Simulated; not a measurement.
# Pr3Mg3Pt3, PBE: a self-consistent calculation at fixed positions

Program: an electronic-structure code (development build), plane waves with its own PAW datasets. The cell is strained, with displaced atoms. It was generated, and needn't be a real material.

## Input

Lengths are in Å, energies in eV and positions fractional. Keys for the starting density, mixing and convergence are left out.

```yaml
crystal:
  lattice:
    - [7.334551, 0.055589, 0.010568]
    - [-3.619134, 6.524541, -0.099657]
    - [0.005797, -0.059772, 4.067293]
  atoms:
    - { symbol: Pr, position: [0.581973, 0.009208, 0.017859] }
    - { symbol: Pr, position: [0.410783, 0.415102, 0.030327] }
    - { symbol: Pr, position: [0.004736, 0.583655, 0.003901] }
    - { symbol: Mg, position: [0.229905, 0.999141, 0.485807] }
    - { symbol: Mg, position: [0.762016, 0.774617, 0.491084] }
    - { symbol: Mg, position: [0.001473, 0.241047, 0.494563] }
    - { symbol: Pt, position: [0.995715, 0.019263, 0.991743] }
    - { symbol: Pt, position: [0.664131, 0.338382, 0.504364] }
    - { symbol: Pt, position: [0.345186, 0.665641, 0.517739] }
kpoints:
  mp_grid: { grid: [3, 3, 5], shift: [0.5, 0.0, 0.5] }
magnetization:
  spin_polarized: false
scf:
  occupations: { method: fermi_dirac }
  lower_state_search: "off"
hamiltonian:
  pseudopotentials: { kind: paw }
  xc: pbe
basis:
  ecutwfc: 420
```

## Result

- Free energy: -64150.3448 eV per cell, -7127.8161 eV per atom (its zero depends on the PAW datasets)
- Energy extrapolated to zero smearing: -64149.7040 eV per cell
- Valence electrons: 123
- k-points at the start of the run: 23
- Spin: not polarised

Electrons near each atom are the smooth valence density's integral over a sphere (radii in Å: Pr 1.40, Mg 1.40, Pt 1.40). The spheres may overlap, only waves up to 11 Å⁻¹ are summed, and the values aren't ionic charges.

| Atom | Electrons |
|---|---|
| Pr 1 | 10.47 |
| Pr 2 | 10.50 |
| Pr 3 | 10.44 |
| Mg 4 | 9.12 |
| Mg 5 | 9.14 |
| Mg 6 | 9.22 |
| Pt 7 | 17.10 |
| Pt 8 | 17.01 |
| Pt 9 | 17.03 |

Long-wave Fourier components of the smooth valence density, as its integral over the cell times exp(-iG·r), in electrons:

| h k l | d, Å | Re | Im |
|---|---|---|---|
| 0 1 0 | 6.550 | 2.66 | -2.49 |
| 1 0 0 | 6.441 | 2.11 | 0.18 |
| 1 -1 0 | 6.359 | 4.23 | 3.31 |
| 0 0 1 | 4.066 | -14.1 | -1.44 |
| 1 1 0 | 3.777 | 23.6 | -1.68 |
| 1 -2 0 | 3.727 | 23.9 | 1.51 |
| 2 -1 0 | 3.667 | 22.7 | 1.54 |
| 0 1 -1 | 3.501 | 12.3 | -1.43 |
| 1 0 -1 | 3.456 | 11.4 | -1.41 |
| 1 -1 1 | 3.452 | 7.63 | -0.11 |
| 1 0 1 | 3.420 | 11.8 | 0.36 |
| 0 1 1 | 3.410 | 9.51 | -2.39 |
| 1 -1 -1 | 3.400 | 9.76 | 2.01 |
| 0 2 0 | 3.275 | 5.87 | -1.73 |

This state isn't known to be the ground state.
